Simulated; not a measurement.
# TlLa3, r2SCAN: a self-consistent calculation at fixed positions

Program: an electronic-structure code (development build), plane waves with its own PAW datasets. The cell is strained, with displaced atoms. It was generated, and needn't be a real material.

## Input

Lengths are in Å, energies in eV and positions fractional. Keys for the starting density, mixing and convergence are left out.

```yaml
crystal:
  lattice:
    - [5.038612, -0.067662, 0.048129]
    - [-0.067662, 5.074666, -0.000597]
    - [0.048129, -0.000597, 5.048911]
  atoms:
    - { symbol: Tl, position: [0.020748, 0.957133, 0.006887] }
    - { symbol: La, position: [0.032086, 0.448276, 0.480144] }
    - { symbol: La, position: [0.522975, 0.030746, 0.551891] }
    - { symbol: La, position: [0.5457, 0.469358, 0.027117] }
kpoints:
  mp_grid: { grid: [4, 4, 4], shift: [0.5, 0.0, 0.0] }
magnetization:
  spin_polarized: false
scf:
  occupations: { method: fermi_dirac, width: 0.049 }
  lower_state_search: "off"
hamiltonian:
  pseudopotentials: { kind: paw }
  xc: r2scan
basis:
  ecutwfc: 500
```

## Result

- Free energy: -30253.6352 eV per cell, -7563.4088 eV per atom (its zero depends on the PAW datasets)
- Energy extrapolated to zero smearing: -30253.6129 eV per cell
- Valence electrons: 46
- k-points at the start of the run: 32
- Spin: not polarised

Electrons near each atom are the smooth valence density's integral over a sphere (radii in Å: Tl 1.40, La 1.40). The spheres may overlap, only waves up to 11 Å⁻¹ are summed, and the values aren't ionic charges.

| Atom | Electrons |
|---|---|
| Tl 1 | 11.40 |
| La 2 | 8.32 |
| La 3 | 8.32 |
| La 4 | 8.31 |

Long-wave Fourier components of the smooth valence density, as its integral over the cell times exp(-iG·r), in electrons:

| h k l | d, Å | Re | Im |
|---|---|---|---|
| 0 1 0 | 5.073 | 2.89 | -2.49 |
| 0 0 1 | 5.048 | 3.23 | -0.25 |
| 1 0 0 | 5.037 | 3.02 | 0.35 |
| 1 -1 0 | 3.623 | 2.59 | -3.31 |
| 1 0 1 | 3.600 | 2.99 | -1.10 |
| 0 1 1 | 3.579 | 3.13 | 6.53 |
| 0 1 -1 | 3.578 | 3.02 | 1.09 |
| 1 0 -1 | 3.532 | 3.33 | 2.38 |
| 1 1 0 | 3.527 | 3.37 | 1.72 |
| 1 -1 1 | 2.963 | 16.4 | -7.79 |
| 1 -1 -1 | 2.925 | 16.3 | -4.35 |
| 1 1 1 | 2.910 | 16.7 | -1.72 |
| 1 1 -1 | 2.873 | 17.3 | 1.40 |
| 0 2 0 | 2.537 | 12.3 | 4.68 |

This state isn't known to be the ground state.
